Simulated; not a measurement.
# Ge2Zr6, a composed functional: a self-consistent calculation at fixed positions

Program: an electronic-structure code (development build), plane waves with its own PAW datasets. The cell is a known structure type with other elements put in, at an estimated volume. It was generated, and needn't be a real material.

## Input

Lengths are in Å, energies in eV and positions fractional. Keys for the starting density, mixing and convergence are left out.

```yaml
crystal:
  lattice:
    - [5.481428, 0.0, 0.0]
    - [0.0, 5.481428, 0.0]
    - [0.0, 0.0, 5.481428]
  atoms:
    - { symbol: Ge, position: [0.0, 0.0, 0.0] }
    - { symbol: Ge, position: [0.5, 0.5, 0.5] }
    - { symbol: Zr, position: [0.25, 0.0, 0.5] }
    - { symbol: Zr, position: [0.5, 0.75, 0.0] }
    - { symbol: Zr, position: [0.75, 0.0, 0.5] }
    - { symbol: Zr, position: [0.5, 0.25, 0.0] }
    - { symbol: Zr, position: [0.0, 0.5, 0.75] }
    - { symbol: Zr, position: [0.0, 0.5, 0.25] }
kpoints:
  mp_grid: { grid: [2, 2, 2], shift: [0, 0, 0] }
magnetization:
  spin_polarized: false
scf:
  occupations: { method: fermi_dirac }
hamiltonian:
  pseudopotentials: { kind: paw }
  xc:
    exchange: pbe
    correlation: pbe
    exx: { coeff: 0.301, omega: 0.129 }
basis:
  ecutwfc: 420
```

## Result

The hybrid ran on the mesh above. Its free energy and density were then corrected to a 4×4×4 mesh, by adding the change that a PBE run showed between the two meshes.

- Free energy: -33714.0763 eV per cell, -4214.2595 eV per atom (its zero depends on the PAW datasets)
- Valence electrons: 100
- k-points at the start of the run: 4
- Spin: not polarised

Electrons near each atom are the smooth valence density's integral over a sphere (radii in Å: Ge 1.40, Zr 1.40). The spheres may overlap, only waves up to 11 Å⁻¹ are summed, and the values aren't ionic charges.

| Atom | Electrons |
|---|---|
| Ge 1 | 13.00 |
| Ge 2 | 13.00 |
| Zr 3 | 10.12 |
| Zr 4 | 10.12 |
| Zr 5 | 10.12 |
| Zr 6 | 10.12 |
| Zr 7 | 10.12 |
| Zr 8 | 10.12 |

Long-wave Fourier components of the smooth valence density, as the integral over the cell of the density times exp(-iG·r), in electrons:

| h k l | d, Å | Re | Im |
|---|---|---|---|
| 0 1 1 | 3.876 | 6.70 | 0.00 |
| 0 1 -1 | 3.876 | 6.70 | 0.00 |
| 1 0 1 | 3.876 | 6.70 | 0.00 |
| 1 0 -1 | 3.876 | 6.70 | 0.00 |
| 1 1 0 | 3.876 | 6.70 | 0.00 |
| 1 -1 0 | 3.876 | 6.70 | 0.00 |
| 0 0 2 | 2.741 | 29.0 | 0.00 |
| 0 2 0 | 2.741 | 29.0 | 0.00 |
| 2 0 0 | 2.741 | 29.0 | 0.00 |
| 0 1 2 | 2.451 | 17.8 | 0.00 |
| 0 1 -2 | 2.451 | 17.8 | 0.00 |
| 0 2 1 | 2.451 | -17.8 | 0.00 |
| 0 2 -1 | 2.451 | -17.8 | 0.00 |
| 1 0 2 | 2.451 | -17.8 | 0.00 |

This state isn't known to be the ground state.
